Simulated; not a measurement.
# H2O2MgC2As, a composed functional: a self-consistent calculation at fixed positions

Program: an electronic-structure code (development build), plane waves with its own PAW datasets. The cell is a crystal's, with a point defect. It was generated, and needn't be a real material.

## Input

Lengths are in Å, energies in eV and positions fractional. Keys for the starting density, mixing and convergence are left out.

```yaml
crystal:
  lattice:
    - [1.447734, 2.488593, -0.008947]
    - [-1.475632, 2.5047, 0.00104]
    - [-0.105979, -0.048449, 30.786839]
  atoms:
    - { symbol: H, position: [0.638198, 0.687269, 0.386796] }
    - { symbol: O, position: [0.672057, 0.67813, 0.420244] }
    - { symbol: Mg, position: [0.987296, 0.02354, 0.457354] }
    - { symbol: O, position: [0.334125, 0.353126, 0.49679] }
    - { symbol: H, position: [0.348069, 0.308684, 0.528929] }
    - { symbol: C, position: [0.991149, 0.999979, 0.619508] }
    - { symbol: C, position: [0.311393, 0.307668, 0.616665] }
    - { symbol: As, position: [0.997441, 0.206136, 0.014978] }
kpoints:
  mp_grid: { grid: [7, 7, 1], shift: [0.0, 0.0, 0.5] }
magnetization:
  spin_polarized: false
scf:
  occupations: { method: fermi_dirac, width: 0.0929 }
  lower_state_search: "off"
hamiltonian:
  pseudopotentials: { kind: paw }
  xc: { exchange: pbe, correlation: lda }
total_charge: -2
basis:
  ecutwfc: 420
```

## Result

- Free energy: -8522.5350 eV per cell, -1065.3169 eV per atom (its zero depends on the PAW datasets)
- Energy extrapolated to zero smearing: -8522.4886 eV per cell
- Valence electrons: 49
- k-points at the start of the run: 25
- Spin: not polarised

Electrons near each atom are the smooth valence density's integral over a sphere (radii in Å: H 0.66, O 0.95, Mg 1.40, C 1.06, As 1.40). The spheres may overlap, only waves up to 11 Å⁻¹ are summed, and the values aren't ionic charges.

| Atom | Electrons |
|---|---|
| H 1 | 0.90 |
| O 2 | 5.94 |
| Mg 3 | 9.97 |
| O 4 | 5.95 |
| H 5 | 0.98 |
| C 6 | 3.84 |
| C 7 | 3.85 |
| As 8 | 13.87 |

Long-wave Fourier components of the smooth valence density, as its integral over the cell times exp(-iG·r), in electrons:

| h k l | d, Å | Re | Im |
|---|---|---|---|
| 0 0 1 | 30.786 | -13.6 | -2.13 |
| 0 0 2 | 15.393 | 33.8 | 0.29 |
| 0 0 3 | 10.262 | 5.36 | -11.4 |
| 0 0 4 | 7.697 | 13.4 | 7.07 |
| 0 0 5 | 6.157 | 15.1 | -21.5 |
| 0 0 6 | 5.131 | 8.97 | 8.17 |
| 0 0 7 | 4.398 | 8.37 | -18.1 |
| 0 0 8 | 3.848 | 11.6 | -3.36 |
| 0 0 9 | 3.421 | 3.55 | -6.54 |
| 0 0 10 | 3.079 | 7.64 | -12.6 |
| 0 0 11 | 2.799 | 5.28 | -3.46 |
| 0 0 12 | 2.566 | 1.72 | -10.3 |
| 0 1 0 | 2.535 | 5.71 | -11.0 |
| 0 1 1 | 2.527 | 1.60 | -6.29 |

This state isn't known to be the ground state.
